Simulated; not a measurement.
# AsAg2I4, r2SCAN0: a self-consistent calculation at fixed positions

Program: an electronic-structure code (development build), plane waves with its own PAW datasets. The cell is a known structure type with other elements put in, then strained and with its atoms displaced. It was generated, and needn't be a real material.

## Input

Lengths are in Å, energies in eV and positions fractional. Keys for the starting density, mixing and convergence are left out.

```yaml
crystal:
  lattice:
    - [-0.061626, 6.414353, 0.12664]
    - [6.51236, -0.061626, 0.136295]
    - [3.089083, 3.049734, -6.331189]
  atoms:
    - { symbol: As, position: [0.006753, 0.003813, 0.993656] }
    - { symbol: Ag, position: [0.489481, 0.479104, 0.012614] }
    - { symbol: I, position: [0.366686, 0.402283, 0.738937] }
    - { symbol: I, position: [0.606192, 0.106818, 0.260347] }
    - { symbol: I, position: [0.884679, 0.874259, 0.745941] }
    - { symbol: I, position: [0.128663, 0.617963, 0.270162] }
    - { symbol: Ag, position: [0.75228, 0.247194, 0.484866] }
kpoints:
  mp_grid: { grid: [2, 2, 2], shift: [0, 0, 0] }
magnetization:
  spin_polarized: false
scf:
  occupations: { method: fermi_dirac }
hamiltonian:
  pseudopotentials: { kind: paw }
  xc: r2scan0
basis:
  ecutwfc: 500
```

## Result

The hybrid ran on the mesh above. Its free energy and density were then corrected to a 3×3×3 mesh, by adding the change that an r2SCAN run showed between the two meshes.

- Free energy: -50182.8171 eV per cell, -7168.9739 eV per atom (its zero depends on the PAW datasets)
- Valence electrons: 121
- k-points at the start of the run: 8
- Spin: not polarised

Electrons near each atom are the smooth valence density's integral over a sphere (radii in Å: As 1.40, Ag 1.40, I 1.40). The spheres may overlap, only waves up to 11 Å⁻¹ are summed, and the values aren't ionic charges.

| Atom | Electrons |
|---|---|
| As 1 | 13.61 |
| Ag 2 | 18.01 |
| I 3 | 15.09 |
| I 4 | 15.10 |
| I 5 | 15.06 |
| I 6 | 15.07 |
| Ag 7 | 18.00 |

Long-wave Fourier components of the smooth valence density, as its integral over the cell times exp(-iG·r), in electrons:

| h k l | d, Å | Re | Im |
|---|---|---|---|
| 0 0 1 | 6.455 | 9.13 | -2.38 |
| 0 1 0 | 5.913 | -4.39 | -16.6 |
| 1 0 0 | 5.835 | -3.75 | 12.4 |
| 0 1 1 | 5.714 | -5.60 | 13.3 |
| 1 0 1 | 5.652 | -2.76 | -12.6 |
| 1 -1 0 | 4.614 | 11.8 | 2.19 |
| 1 1 1 | 4.521 | 11.9 | 1.90 |
| 1 1 0 | 3.808 | 39.2 | 49.9 |
| 1 -1 1 | 3.756 | 40.1 | 46.0 |
| 1 -1 -1 | 3.751 | 42.3 | -49.7 |
| 0 1 -1 | 3.662 | 0.03 | 12.1 |
| 1 0 -1 | 3.640 | -4.61 | -18.1 |
| 1 1 2 | 3.606 | 37.8 | -42.7 |
| 0 1 2 | 3.521 | -1.25 | -14.7 |

This state isn't known to be the ground state.
